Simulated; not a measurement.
# O2N2CH2, r2SCAN: a self-consistent calculation at fixed positions

Program: an electronic-structure code (development build), plane waves with its own PAW datasets. The system is an isolated atom, molecule or cluster in a periodic box.

## Input

Lengths are in Å, energies in eV and positions fractional. Keys for the starting density, mixing and convergence are left out.

```yaml
crystal:
  lattice:
    - [15.057412, 0.0, 0.0]
    - [0.0, 12.680387, 0.0]
    - [0.0, 0.0, 13.128061]
  atoms:
    - { symbol: O, position: [0.473027644, 0.458777, 0.430990734] }
    - { symbol: "N", position: [0.412811969, 0.509120456, 0.499538944] }
    - { symbol: C, position: [0.557231516, 0.503883708, 0.468812887] }
    - { symbol: "N", position: [0.544131766, 0.548421842, 0.558016442] }
    - { symbol: O, position: [0.451516888, 0.553793368, 0.569009266] }
    - { symbol: H, position: [0.375766614, 0.446206632, 0.534911506] }
    - { symbol: H, position: [0.624233386, 0.480082752, 0.441236214] }
kpoints:
  mp_grid: { grid: [1, 1, 1], shift: [0.0, 0.0, 0.0] }
magnetization:
  spin_polarized: false
scf:
  occupations: { method: gaussian, width: 0.0492 }
  lower_state_search: "off"
hamiltonian:
  pseudopotentials: { kind: paw }
  xc: r2scan
basis:
  ecutwfc: 500
```

## Result

- Free energy: -2181.8224 eV per cell, -311.6889 eV per atom (its zero depends on the PAW datasets)
- Energy extrapolated to zero smearing: -2181.8224 eV per cell
- Valence electrons: 28
- k-points at the start of the run: 1
- Spin: not polarised

Electrons near each atom are the smooth valence density's integral over a sphere (radii in Å: O 0.95, N 1.02, C 1.06, H 0.66). The spheres may overlap, only waves up to 11 Å⁻¹ are summed, and the values aren't ionic charges.

| Atom | Electrons |
|---|---|
| O 1 | 5.86 |
| N 2 | 6.03 |
| C 3 | 4.69 |
| N 4 | 5.37 |
| O 5 | 6.28 |
| H 6 | 0.89 |
| H 7 | 0.81 |

Long-wave Fourier components of the smooth valence density, as its integral over the cell times exp(-iG·r), in electrons:

| h k l | d, Å | Re | Im |
|---|---|---|---|
| 1 0 0 | 15.057 | -25.5 | -2.68 |
| 0 0 1 | 13.128 | -25.7 | 0.87 |
| 0 1 0 | 12.680 | -26.4 | 1.98 |
| 1 0 1 | 9.895 | 23.7 | 1.72 |
| 1 0 -1 | 9.895 | 23.0 | 3.32 |
| 1 1 0 | 9.699 | 24.0 | 0.68 |
| 1 -1 0 | 9.699 | 24.1 | 4.39 |
| 0 1 1 | 9.120 | 22.4 | -2.51 |
| 0 1 -1 | 9.120 | 26.3 | -1.09 |
| 1 1 1 | 7.801 | -20.5 | 0.09 |
| 1 1 -1 | 7.801 | -23.6 | -1.49 |
| 1 -1 1 | 7.801 | -24.3 | -3.57 |
| 1 -1 -1 | 7.801 | -19.9 | -4.58 |
| 2 0 0 | 7.529 | 18.9 | 4.49 |

This state isn't known to be the ground state.
